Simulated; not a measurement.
# S8Cr2As2Li2, LDA +U: a self-consistent calculation at fixed positions

Program: an electronic-structure code (development build), plane waves with its own PAW datasets. The cell is a known structure type with other elements put in, at an estimated volume. It was generated, and needn't be a real material.

## Input

Lengths are in Å, energies in eV and positions fractional. Keys for the starting density, mixing and convergence are left out.

```yaml
crystal:
  lattice:
    - [0.0, 7.08387805, 0.0]
    - [7.08387805, 0.0, 0.0]
    - [3.54193853, 3.54193853, -5.92833899]
  symmetry: { detect: false, time_reversal: true }
  atoms:
    - { symbol: S, position: [0.29176, 0.491, 0.71724] }
    - { symbol: S, position: [0.491, 0.991, 0.71724] }
    - { symbol: S, position: [0.991, 0.79176, 0.71724] }
    - { symbol: S, position: [0.79176, 0.29176, 0.71724] }
    - { symbol: S, position: [0.20824, 0.70824, 0.28276] }
    - { symbol: S, position: [0.009, 0.20824, 0.28276] }
    - { symbol: S, position: [0.509, 0.009, 0.28276] }
    - { symbol: S, position: [0.70824, 0.509, 0.28276] }
    - { symbol: Cr, position: [0.0, 0.5, 0.0], spin: 3.0 }
    - { symbol: Cr, position: [0.5, 0.0, 0.0], spin: 3.0 }
    - { symbol: As, position: [0.25, 0.75, 0.5] }
    - { symbol: As, position: [0.75, 0.25, 0.5] }
    - { symbol: Li, position: [0.25, 0.25, 0.5] }
    - { symbol: Li, position: [0.75, 0.75, 0.5] }
kpoints:
  mp_grid: { grid: [3, 3, 3], shift: [0.0, 0.0, 0.0] }
magnetization:
  spin_polarized: true
scf:
  occupations: { method: methfessel_paxton, width: 0.0263 }
  lower_state_search: standard
hamiltonian:
  pseudopotentials: { kind: paw }
  xc: lda
  hubbard:
    projectors: all-electron-ortho-atomic
    sites: [{ species: Cr, l: d, u: 2.46, j: 0.56 }]
basis:
  ecutwfc: 420
```

## Result

- Free energy: -23551.8044 eV per cell, -1682.2717 eV per atom (its zero depends on the PAW datasets)
- Energy extrapolated to zero smearing: -23551.8044 eV per cell
- Valence electrons: 112
- k-points at the start of the run: 14
- Spin: collinear
- Total spin moment of the cell: about 0.0 μB

Electrons near each atom are the smooth valence density's integral over a sphere (radii in Å: S 1.32, Cr 1.40, As 1.40, Li 1.40). The spheres may overlap, only waves up to 11 Å⁻¹ are summed, and the values aren't ionic charges. The spin moments are the program's own, from other spheres that don't overlap.

| Atom | Electrons | Spin moment, μB |
|---|---|---|
| S 1 | 5.70 | -0.02 |
| S 2 | 5.70 | 0.02 |
| S 3 | 5.70 | -0.02 |
| S 4 | 5.70 | 0.02 |
| S 5 | 5.70 | 0.02 |
| S 6 | 5.70 | -0.02 |
| S 7 | 5.70 | 0.02 |
| S 8 | 5.70 | -0.02 |
| Cr 9 | 13.71 | 3.06 |
| Cr 10 | 13.71 | -3.06 |
| As 11 | 15.79 | 0.00 |
| As 12 | 15.79 | 0.00 |
| Li 13 | 2.32 | 0.00 |
| Li 14 | 2.32 | 0.00 |

Long-wave Fourier components of the smooth valence density, as its integral over the cell times exp(-iG·r), in electrons:

| h k l | d, Å | Re | Im |
|---|---|---|---|
| 0 0 1 | 5.928 | -14.5 | 0.00 |
| 1 -1 0 | 5.009 | -56.6 | 0.00 |
| 1 1 1 | 5.009 | -56.6 | 0.00 |
| 1 1 0 | 3.826 | -0.72 | 0.00 |
| 1 -1 1 | 3.826 | -0.72 | 0.00 |
| 1 -1 -1 | 3.826 | -0.72 | 0.00 |
| 1 1 2 | 3.826 | -0.72 | 0.00 |
| 0 2 1 | 3.542 | 38.3 | 0.00 |
| 2 0 1 | 3.542 | 38.3 | 0.00 |
| 1 2 1 | 3.061 | 10.6 | 0.00 |
| 2 1 1 | 3.061 | -10.6 | 0.00 |
| 1 -2 0 | 3.061 | -10.6 | 0.00 |
| 2 -1 0 | 3.061 | 10.6 | 0.00 |
| 1 -2 -1 | 3.061 | -10.6 | 0.00 |

This state isn't known to be the ground state.
